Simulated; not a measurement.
# Ni2Ge6Y2, PBE: a self-consistent calculation at fixed positions

Program: an electronic-structure code (development build), plane waves with its own PAW datasets. The cell is a known structure type with other elements put in, then strained and with its atoms displaced. It was generated, and needn't be a real material.

## Input

Lengths are in Å, energies in eV and positions fractional. Keys for the starting density, mixing and convergence are left out.

```yaml
crystal:
  lattice:
    - [-4.063492, 0.026889, 0.011099]
    - [0.026466, -3.901898, -0.070572]
    - [-0.042237, 2.138312, 10.608526]
  atoms:
    - { symbol: Ni, position: [0.555041, 0.59921, 0.229739] }
    - { symbol: Ge, position: [0.998513, 0.565065, 0.133015] }
    - { symbol: "Y", position: [0.992609, 0.186862, 0.339878] }
    - { symbol: Ge, position: [0.490939, 0.08598, 0.117009] }
    - { symbol: Ge, position: [0.506911, 0.304467, 0.578015] }
    - { symbol: Ni, position: [0.536741, 0.409748, 0.802164] }
    - { symbol: Ge, position: [0.505411, 0.763651, 0.436124] }
    - { symbol: "Y", position: [0.009163, 0.854199, 0.651164] }
    - { symbol: Ge, position: [0.99361, 0.421124, 0.889372] }
    - { symbol: Ge, position: [0.489603, 0.93146, 0.870835] }
kpoints:
  mp_grid: { grid: [5, 5, 2], shift: [0.0, 0.0, 0.5] }
magnetization:
  spin_polarized: false
scf:
  occupations: { method: fermi_dirac }
  lower_state_search: "off"
hamiltonian:
  pseudopotentials: { kind: paw }
  xc: pbe
basis:
  ecutwfc: 420
```

## Result

- Free energy: -45150.0408 eV per cell, -4515.0041 eV per atom (its zero depends on the PAW datasets)
- Energy extrapolated to zero smearing: -45149.9939 eV per cell
- Valence electrons: 142
- k-points at the start of the run: 25
- Spin: not polarised

Electrons near each atom are the smooth valence density's integral over a sphere (radii in Å: Ni 1.38, Ge 1.40, Y 1.40). The spheres may overlap, only waves up to 11 Å⁻¹ are summed, and the values aren't ionic charges.

| Atom | Electrons |
|---|---|
| Ni 1 | 18.60 |
| Ge 2 | 13.37 |
| Y 3 | 9.00 |
| Ge 4 | 13.24 |
| Ge 5 | 13.31 |
| Ni 6 | 18.74 |
| Ge 7 | 13.41 |
| Y 8 | 8.99 |
| Ge 9 | 13.30 |
| Ge 10 | 13.56 |

Long-wave Fourier components of the smooth valence density, as its integral over the cell times exp(-iG·r), in electrons:

| h k l | d, Å | Re | Im |
|---|---|---|---|
| 0 0 1 | 10.568 | 10.8 | -0.67 |
| 0 0 2 | 5.284 | -18.2 | 4.04 |
| 1 0 0 | 4.063 | -37.7 | 8.74 |
| 0 1 -1 | 3.860 | -22.8 | -5.67 |
| 0 1 0 | 3.811 | -21.4 | -1.47 |
| 1 0 1 | 3.799 | 7.95 | -2.12 |
| 1 0 -1 | 3.786 | 3.55 | 3.13 |
| 0 0 3 | 3.523 | -38.2 | 8.48 |
| 0 1 -2 | 3.465 | 17.1 | -0.18 |
| 0 1 1 | 3.361 | 8.50 | -2.90 |
| 1 0 2 | 3.229 | 5.77 | -11.1 |
| 1 0 -2 | 3.213 | 8.65 | -2.39 |
| 0 1 -3 | 2.919 | 13.7 | 9.10 |
| 1 -1 1 | 2.818 | -7.55 | -6.19 |

This state isn't known to be the ground state.
